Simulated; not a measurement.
# O9P3KNi, PBE: a self-consistent calculation at fixed positions

Program: an electronic-structure code (development build), plane waves with its own PAW datasets. The cell is strained, with displaced atoms. It was generated, and needn't be a real material.

## Input

Lengths are in Å, energies in eV and positions fractional. Keys for the starting density, mixing and convergence are left out.

```yaml
crystal:
  lattice:
    - [5.08811, 2.934014, 2.30428]
    - [-5.114964, 2.963197, 2.325998]
    - [0.011847, -5.918234, 2.341488]
  atoms:
    - { symbol: O, position: [0.649602, 0.908099, 0.938025] }
    - { symbol: O, position: [0.950859, 0.646901, 0.903571] }
    - { symbol: O, position: [0.900675, 0.944118, 0.638011] }
    - { symbol: P, position: [0.479427, 0.030924, 0.888693] }
    - { symbol: P, position: [0.918586, 0.479602, 0.048778] }
    - { symbol: P, position: [0.032805, 0.902004, 0.476909] }
    - { symbol: O, position: [0.278043, 0.871623, 0.617084] }
    - { symbol: O, position: [0.624504, 0.280562, 0.880065] }
    - { symbol: O, position: [0.867952, 0.630969, 0.270838] }
    - { symbol: K, position: [0.490127, 0.491738, 0.489313] }
    - { symbol: O, position: [0.358087, 0.091776, 0.064611] }
    - { symbol: O, position: [0.04745, 0.355947, 0.090646] }
    - { symbol: O, position: [0.10882, 0.080003, 0.375845] }
    - { symbol: Ni, position: [0.995675, 0.007401, 0.003411] }
kpoints:
  mp_grid: { grid: [4, 4, 4], shift: [0.0, 0.0, 0.5] }
magnetization:
  spin_polarized: false
scf:
  occupations: { method: fermi_dirac }
  lower_state_search: "off"
hamiltonian:
  pseudopotentials: { kind: paw }
  xc: pbe
basis:
  ecutwfc: 420
```

## Result

- Free energy: -14754.3670 eV per cell, -1053.8834 eV per atom (its zero depends on the PAW datasets)
- Energy extrapolated to zero smearing: -14754.2377 eV per cell
- Valence electrons: 96
- k-points at the start of the run: 32
- Spin: not polarised

Electrons near each atom are the smooth valence density's integral over a sphere (radii in Å: O 0.95, P 1.39, K 1.40, Ni 1.38). The spheres may overlap, only waves up to 11 Å⁻¹ are summed, and the values aren't ionic charges.

| Atom | Electrons |
|---|---|
| O 1 | 5.89 |
| O 2 | 5.77 |
| O 3 | 5.88 |
| P 4 | 9.22 |
| P 5 | 9.71 |
| P 6 | 9.40 |
| O 7 | 6.01 |
| O 8 | 5.97 |
| O 9 | 6.01 |
| K 10 | 7.83 |
| O 11 | 5.84 |
| O 12 | 6.16 |
| O 13 | 5.91 |
| Ni 14 | 17.65 |

Long-wave Fourier components of the smooth valence density, as the integral over the cell of the density times exp(-iG·r), in electrons:

| h k l | d, Å | Re | Im |
|---|---|---|---|
| 0 0 1 | 5.497 | 22.7 | 2.31 |
| 0 1 0 | 5.482 | 23.4 | 1.63 |
| 1 0 0 | 5.452 | 23.4 | 3.03 |
| 0 1 -1 | 5.128 | 17.9 | -18.2 |
| 1 0 -1 | 5.102 | 18.7 | 18.8 |
| 1 -1 0 | 5.101 | 18.1 | -15.8 |
| 1 -1 1 | 3.739 | -6.34 | -5.62 |
| 1 -1 -1 | 3.739 | -5.20 | 7.22 |
| 1 1 -1 | 3.731 | -3.43 | -5.79 |
| 0 1 1 | 3.249 | 7.00 | -1.06 |
| 1 0 1 | 3.243 | 8.43 | 0.46 |
| 1 1 0 | 3.237 | 7.37 | -1.29 |
| 0 1 -2 | 3.029 | 14.1 | -0.21 |
| 1 0 -2 | 3.023 | 16.2 | 1.04 |

This state isn't known to be the ground state. Spin polarisation was switched off, and a magnetic state may lie much lower.
